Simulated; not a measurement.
# Co2S8Mo6, a composed functional: a self-consistent calculation at fixed positions

Program: an electronic-structure code (development build), plane waves with its own PAW datasets. The cell is a known structure type with other elements put in, at an estimated volume. It was generated, and needn't be a real material.

## Input

Lengths are in Å, energies in eV and positions fractional. Keys for the starting density, mixing and convergence are left out.

```yaml
crystal:
  lattice:
    - [6.410331, 0.0, 0.0]
    - [-0.147964, 6.373123, 0.0]
    - [-0.819639, -0.680449, 6.300196]
  atoms:
    - { symbol: Co, position: [0.0951, 0.9997, 0.8431] }
    - { symbol: Co, position: [0.9049, 0.0003, 0.1569] }
    - { symbol: S, position: [0.1191, 0.733, 0.3634] }
    - { symbol: S, position: [0.8809, 0.267, 0.6366] }
    - { symbol: S, position: [0.2137, 0.2058, 0.1877] }
    - { symbol: S, position: [0.7863, 0.7942, 0.8123] }
    - { symbol: S, position: [0.3885, 0.143, 0.7227] }
    - { symbol: S, position: [0.6115, 0.857, 0.2773] }
    - { symbol: S, position: [0.728, 0.3609, 0.1381] }
    - { symbol: S, position: [0.272, 0.6391, 0.8619] }
    - { symbol: Mo, position: [0.2241, 0.4155, 0.5373] }
    - { symbol: Mo, position: [0.7759, 0.5845, 0.4627] }
    - { symbol: Mo, position: [0.4019, 0.5429, 0.22] }
    - { symbol: Mo, position: [0.5981, 0.4571, 0.78] }
    - { symbol: Mo, position: [0.5491, 0.2225, 0.4087] }
    - { symbol: Mo, position: [0.4509, 0.7775, 0.5913] }
kpoints:
  mp_grid: { grid: [3, 3, 3], shift: [0.5, 0.5, 0.5] }
magnetization:
  spin_polarized: false
scf:
  occupations: { method: methfessel_paxton, width: 0.0317 }
  lower_state_search: "off"
hamiltonian:
  pseudopotentials: { kind: paw }
  xc: { exchange: r2scan, correlation: pbe }
basis:
  ecutwfc: 500
```

## Result

- Free energy: -47320.4211 eV per cell, -2957.5263 eV per atom (its zero depends on the PAW datasets)
- Energy extrapolated to zero smearing: -47320.4211 eV per cell
- Valence electrons: 166
- k-points at the start of the run: 14
- Spin: not polarised

Electrons near each atom are the smooth valence density's integral over a sphere (radii in Å: Co 1.39, S 1.32, Mo 1.40). The spheres may overlap, only waves up to 11 Å⁻¹ are summed, and the values aren't ionic charges.

| Atom | Electrons |
|---|---|
| Co 1 | 16.50 |
| Co 2 | 16.50 |
| S 3 | 5.63 |
| S 4 | 5.63 |
| S 5 | 5.65 |
| S 6 | 5.65 |
| S 7 | 5.78 |
| S 8 | 5.78 |
| S 9 | 5.67 |
| S 10 | 5.67 |
| Mo 11 | 13.11 |
| Mo 12 | 13.11 |
| Mo 13 | 13.14 |
| Mo 14 | 13.14 |
| Mo 15 | 13.15 |
| Mo 16 | 13.15 |

Long-wave Fourier components of the smooth valence density, as its integral over the cell times exp(-iG·r), in electrons:

| h k l | d, Å | Re | Im |
|---|---|---|---|
| 1 0 0 | 6.353 | -12.2 | 0.00 |
| 0 1 0 | 6.336 | -7.04 | 0.00 |
| 0 0 1 | 6.300 | -19.7 | 0.00 |
| 1 0 -1 | 4.800 | 11.5 | 0.00 |
| 0 1 -1 | 4.729 | 27.6 | 0.00 |
| 1 -1 0 | 4.572 | 32.3 | 0.00 |
| 1 1 0 | 4.406 | 30.0 | 0.00 |
| 0 1 1 | 4.245 | 21.0 | 0.00 |
| 1 0 1 | 4.206 | 30.2 | 0.00 |
| 1 1 -1 | 3.929 | 2.45 | 0.00 |
| 1 -1 -1 | 3.731 | 5.06 | 0.00 |
| 1 -1 1 | 3.670 | 31.2 | 0.00 |
| 1 1 1 | 3.358 | 44.8 | 0.00 |
| 2 0 0 | 3.176 | 3.52 | 0.00 |

This state isn't known to be the ground state.
